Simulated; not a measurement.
# YbOs2Si2, a composed functional: a self-consistent calculation at fixed positions

Program: an electronic-structure code (development build), plane waves with its own PAW datasets. The cell is strained, with displaced atoms. It was generated, and needn't be a real material.

## Input

Lengths are in Å, energies in eV and positions fractional. Keys for the starting density, mixing and convergence are left out.

```yaml
crystal:
  lattice:
    - [0.121554, 4.152303, -0.099507]
    - [3.904993, 0.121554, 0.008422]
    - [2.003433, 2.253186, -4.668125]
  atoms:
    - { symbol: Yb, position: [0.985371, 0.000642, 0.987335] }
    - { symbol: Os, position: [0.751941, 0.239635, 0.521238] }
    - { symbol: Os, position: [0.24297, 0.753239, 0.53081] }
    - { symbol: Si, position: [0.351803, 0.380072, 0.264106] }
    - { symbol: Si, position: [0.643161, 0.618175, 0.742449] }
kpoints:
  mp_grid: { grid: [5, 5, 4], shift: [0.5, 0.0, 0.0] }
magnetization:
  spin_polarized: false
scf:
  occupations: { method: fermi_dirac }
  lower_state_search: "off"
hamiltonian:
  pseudopotentials: { kind: paw }
  xc: { exchange: { slater: 0.73, pbe: 0.27 }, correlation: lyp }
basis:
  ecutwfc: 420
```

## Result

- Free energy: -36992.5320 eV per cell, -7398.5064 eV per atom (its zero depends on the PAW datasets)
- Energy extrapolated to zero smearing: -36992.4423 eV per cell
- Valence electrons: 64
- k-points at the start of the run: 51
- Spin: not polarised

Electrons near each atom are the smooth valence density's integral over a sphere (radii in Å: Yb 1.40, Os 1.40, Si 1.40). The spheres may overlap, only waves up to 11 Å⁻¹ are summed, and the values aren't ionic charges.

| Atom | Electrons |
|---|---|
| Yb 1 | 22.25 |
| Os 2 | 15.55 |
| Os 3 | 15.50 |
| Si 4 | 4.39 |
| Si 5 | 4.89 |

Long-wave Fourier components of the smooth valence density, as its integral over the cell times exp(-iG·r), in electrons:

| h k l | d, Å | Re | Im |
|---|---|---|---|
| 0 0 1 | 4.618 | -5.08 | 5.71 |
| 1 0 1 | 3.852 | 15.6 | 3.20 |
| 1 0 0 | 3.712 | 16.8 | 1.70 |
| 0 1 0 | 3.601 | 16.6 | -0.07 |
| 0 1 1 | 3.584 | 14.4 | 1.62 |
| 1 1 1 | 2.929 | 0.38 | 4.98 |
| 1 -1 0 | 2.757 | 0.59 | 1.61 |
| 1 0 2 | 2.532 | 14.7 | 3.74 |
| 1 1 2 | 2.508 | 28.1 | -0.66 |
| 1 1 0 | 2.441 | 28.2 | 1.77 |
| 0 1 -1 | 2.424 | 14.7 | -1.18 |
| 1 0 -1 | 2.415 | 14.2 | 0.08 |
| 0 1 2 | 2.409 | 16.1 | 1.71 |
| 1 -1 1 | 2.408 | 27.6 | 0.11 |

This state isn't known to be the ground state.
